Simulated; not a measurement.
# Yb2Cl2O4H4, PBE: a self-consistent calculation at fixed positions

Program: an electronic-structure code (development build), plane waves with its own PAW datasets. The cell is a crystal's, with a point defect. It was generated, and needn't be a real material.

## Input

Lengths are in Å, energies in eV and positions fractional. Keys for the starting density, mixing and convergence are left out.

```yaml
crystal:
  lattice:
    - [6.225736, -0.069513, 0.047082]
    - [-0.039703, 3.587291, -0.005836]
    - [-1.702964, 0.009113, 6.264827]
  atoms:
    - { symbol: Yb, position: [0.275275, 0.251541, 0.100855] }
    - { symbol: Yb, position: [0.697938, 0.762263, 0.887792] }
    - { symbol: Cl, position: [0.225771, 0.7686, 0.42082] }
    - { symbol: Cl, position: [0.764753, 0.27172, 0.587493] }
    - { symbol: O, position: [0.119809, 0.729188, 0.910637] }
    - { symbol: H, position: [0.897189, 0.253619, 0.088043] }
    - { symbol: H, position: [0.142613, 0.746757, 0.780487] }
    - { symbol: H, position: [0.887028, 0.255954, 0.242171] }
    - { symbol: O, position: [0.532661, 0.757543, 0.166378] }
    - { symbol: O, position: [0.466044, 0.259988, 0.84709] }
    - { symbol: H, position: [0.651424, 0.767886, 0.310106] }
    - { symbol: O, position: [0.355015, 0.255381, 0.701769] }
kpoints:
  mp_grid: { grid: [3, 5, 3], shift: [0.5, 0.5, 0.5] }
magnetization:
  spin_polarized: false
scf:
  occupations: { method: fermi_dirac }
  lower_state_search: "off"
hamiltonian:
  pseudopotentials: { kind: paw }
  xc: pbe
basis:
  ecutwfc: 420
```

## Result

- Free energy: -32081.9307 eV per cell, -2673.4942 eV per atom (its zero depends on the PAW datasets)
- Energy extrapolated to zero smearing: -32081.7508 eV per cell
- Valence electrons: 90
- k-points at the start of the run: 23
- Spin: not polarised

Electrons near each atom are the smooth valence density's integral over a sphere (radii in Å: Yb 1.40, Cl 1.28, O 0.95, H 0.66). The spheres may overlap, only waves up to 11 Å⁻¹ are summed, and the values aren't ionic charges.

| Atom | Electrons |
|---|---|
| Yb 1 | 22.19 |
| Yb 2 | 22.17 |
| Cl 3 | 6.25 |
| Cl 4 | 6.26 |
| O 5 | 5.97 |
| H 6 | 0.68 |
| H 7 | 1.27 |
| H 8 | 0.54 |
| O 9 | 5.83 |
| O 10 | 6.98 |
| H 11 | 0.89 |
| O 12 | 6.85 |

Long-wave Fourier components of the smooth valence density, as its integral over the cell times exp(-iG·r), in electrons:

| h k l | d, Å | Re | Im |
|---|---|---|---|
| 0 0 1 | 6.277 | 32.9 | 8.07 |
| 1 0 0 | 6.019 | -17.5 | -7.98 |
| 1 0 -1 | 5.033 | 10.9 | -0.28 |
| 1 0 1 | 3.878 | -26.7 | -5.59 |
| 0 1 0 | 3.587 | 0.27 | 0.18 |
| 0 0 2 | 3.139 | 5.10 | 1.99 |
| 1 0 -2 | 3.129 | 28.0 | -2.94 |
| 0 1 -1 | 3.118 | 8.96 | 3.95 |
| 1 -1 0 | 3.112 | 25.8 | -1.26 |
| 0 1 1 | 3.110 | -8.26 | 2.98 |
| 1 1 0 | 3.051 | -27.1 | 3.47 |
| 2 0 -1 | 3.032 | -16.7 | -6.68 |
| 2 0 0 | 3.010 | -28.4 | -5.74 |
| 1 -1 -1 | 2.943 | 20.1 | 0.71 |

This state isn't known to be the ground state.
